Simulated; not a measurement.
# Ta2Al2O8, a composed functional: a self-consistent calculation at fixed positions

Program: an electronic-structure code (development build), plane waves with its own PAW datasets. The cell is strained, with displaced atoms. It was generated, and needn't be a real material.

## Input

Lengths are in Å, energies in eV and positions fractional. Keys for the starting density, mixing and convergence are left out.

```yaml
crystal:
  lattice:
    - [-0.030405, 3.622833, -0.023688]
    - [6.479141, -1.860272, 0.059117]
    - [2.045534, 0.02271, -6.058685]
  atoms:
    - { symbol: Ta, position: [0.119616, 0.195006, 0.769823] }
    - { symbol: Ta, position: [0.912907, 0.795244, 0.224229] }
    - { symbol: Al, position: [0.188038, 0.395638, 0.177562] }
    - { symbol: Al, position: [0.798376, 0.589788, 0.82234] }
    - { symbol: O, position: [0.165889, 0.280314, 0.465609] }
    - { symbol: O, position: [0.87443, 0.705624, 0.52928] }
    - { symbol: O, position: [0.27959, 0.52651, 0.860835] }
    - { symbol: O, position: [0.746607, 0.482146, 0.138452] }
    - { symbol: O, position: [0.075551, 0.121374, 0.134789] }
    - { symbol: O, position: [0.936701, 0.883785, 0.872899] }
    - { symbol: O, position: [0.680869, 0.289768, 0.801685] }
    - { symbol: O, position: [0.385265, 0.729723, 0.184978] }
kpoints:
  mp_grid: { grid: [5, 3, 3], shift: [0.0, 0.0, 0.5] }
magnetization:
  spin_polarized: false
scf:
  occupations: { method: fermi_dirac, width: 0.0174 }
  lower_state_search: "off"
hamiltonian:
  pseudopotentials: { kind: paw }
  xc: { exchange: r2scan, correlation: pbe }
basis:
  ecutwfc: 500
```

## Result

- Free energy: -25531.2351 eV per cell, -2127.6029 eV per atom (its zero depends on the PAW datasets)
- Energy extrapolated to zero smearing: -25531.2351 eV per cell
- Valence electrons: 80
- k-points at the start of the run: 23
- Spin: not polarised

Electrons near each atom are the smooth valence density's integral over a sphere (radii in Å: Ta 1.40, Al 1.40, O 0.95). The spheres may overlap, only waves up to 11 Å⁻¹ are summed, and the values aren't ionic charges.

| Atom | Electrons |
|---|---|
| Ta 1 | 11.90 |
| Ta 2 | 11.98 |
| Al 3 | 3.87 |
| Al 4 | 3.92 |
| O 5 | 5.87 |
| O 6 | 5.86 |
| O 7 | 5.93 |
| O 8 | 5.93 |
| O 9 | 5.83 |
| O 10 | 5.86 |
| O 11 | 5.94 |
| O 12 | 5.96 |

Long-wave Fourier components of the smooth valence density, as its integral over the cell times exp(-iG·r), in electrons:

| h k l | d, Å | Re | Im |
|---|---|---|---|
| 0 1 0 | 6.139 | -4.33 | 0.25 |
| 0 0 1 | 6.073 | 12.5 | -0.15 |
| 0 1 1 | 5.209 | 17.9 | 0.80 |
| 0 1 -1 | 3.768 | -14.8 | 1.26 |
| 1 -1 0 | 3.492 | 21.1 | -1.86 |
| 1 0 0 | 3.456 | 20.2 | -0.99 |
| 0 2 1 | 3.167 | 11.5 | 2.02 |
| 1 0 1 | 3.142 | 2.33 | 0.73 |
| 0 1 2 | 3.140 | 2.13 | 0.68 |
| 1 -1 -1 | 3.133 | 3.62 | 1.22 |
| 0 2 0 | 3.069 | -17.4 | -0.83 |
| 0 0 2 | 3.037 | -13.3 | -0.74 |
| 1 -1 1 | 2.932 | -4.30 | 0.90 |
| 1 0 -1 | 2.882 | -3.72 | 0.63 |

This state isn't known to be the ground state.
